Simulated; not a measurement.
# NbZnPd2Na5Br5, PBE: a self-consistent calculation at fixed positions

Program: an electronic-structure code (development build), plane waves with its own PAW datasets. The cell is a stack of two films. It was generated, and needn't be a real material.

## Input

Lengths are in Å, energies in eV and positions fractional. Keys for the starting density, mixing and convergence are left out.

```yaml
crystal:
  lattice:
    - [4.269871, -0.004753, -0.090043]
    - [2.139051, -3.559489, -0.04259]
    - [-0.44587, -0.013904, 21.021622]
  atoms:
    - { symbol: Nb, position: [0.513683, 0.895323, 0.147446] }
    - { symbol: Zn, position: [0.824184, 0.238865, 0.062734] }
    - { symbol: Pd, position: [0.497085, 0.893917, 0.024048] }
    - { symbol: Pd, position: [0.179402, 0.565699, 0.105993] }
    - { symbol: Na, position: [0.690667, 0.556194, 0.309264] }
    - { symbol: Na, position: [0.013988, 0.891733, 0.471476] }
    - { symbol: Na, position: [0.338306, 0.23932, 0.629264] }
    - { symbol: Na, position: [0.687464, 0.571162, 0.787099] }
    - { symbol: Na, position: [0.00186, 0.912454, 0.949263] }
    - { symbol: Br, position: [0.02701, 0.875278, 0.229506] }
    - { symbol: Br, position: [0.355858, 0.203903, 0.389023] }
    - { symbol: Br, position: [0.6865, 0.54434, 0.551187] }
    - { symbol: Br, position: [0.017891, 0.889689, 0.710256] }
    - { symbol: Br, position: [0.347701, 0.230907, 0.866405] }
kpoints:
  mp_grid: { grid: [5, 5, 1], shift: [0.0, 0.0, 0.0] }
magnetization:
  spin_polarized: false
scf:
  occupations: { method: fermi_dirac }
  lower_state_search: "off"
hamiltonian:
  pseudopotentials: { kind: paw }
  xc: pbe
basis:
  ecutwfc: 420
```

## Result

- Free energy: -43177.8110 eV per cell, -3084.1294 eV per atom (its zero depends on the PAW datasets)
- Energy extrapolated to zero smearing: -43177.7398 eV per cell
- Valence electrons: 141
- k-points at the start of the run: 13
- Spin: not polarised

Electrons near each atom are the smooth valence density's integral over a sphere (radii in Å: Nb 1.40, Zn 1.40, Pd 1.40, Na 1.40, Br 1.40). The spheres may overlap, only waves up to 11 Å⁻¹ are summed, and the values aren't ionic charges.

| Atom | Electrons |
|---|---|
| Nb 1 | 11.40 |
| Zn 2 | 11.62 |
| Pd 3 | 17.44 |
| Pd 4 | 17.64 |
| Na 5 | 8.27 |
| Na 6 | 8.24 |
| Na 7 | 8.26 |
| Na 8 | 8.27 |
| Na 9 | 8.42 |
| Br 10 | 6.19 |
| Br 11 | 6.13 |
| Br 12 | 6.14 |
| Br 13 | 6.14 |
| Br 14 | 6.12 |

Long-wave Fourier components of the smooth valence density, as its integral over the cell times exp(-iG·r), in electrons:

| h k l | d, Å | Re | Im |
|---|---|---|---|
| 0 0 1 | 21.008 | 34.7 | -17.7 |
| 0 0 2 | 10.504 | 19.6 | -28.4 |
| 0 0 3 | 7.003 | 4.32 | -27.2 |
| 0 0 4 | 5.252 | -5.26 | -19.0 |
| 0 0 5 | 4.202 | -8.25 | -6.40 |
| 1 1 0 | 3.663 | -3.67 | -2.61 |
| 1 0 0 | 3.655 | -4.87 | -0.57 |
| 1 1 -1 | 3.631 | -3.21 | -1.77 |
| 1 0 -1 | 3.624 | -5.10 | -1.69 |
| 1 1 1 | 3.587 | -2.46 | -2.39 |
| 1 0 1 | 3.579 | -6.13 | -0.17 |
| 0 1 0 | 3.557 | 7.65 | 14.3 |
| 0 1 1 | 3.508 | 17.7 | 9.92 |
| 0 1 -1 | 3.506 | -0.67 | 8.80 |

This state isn't known to be the ground state.
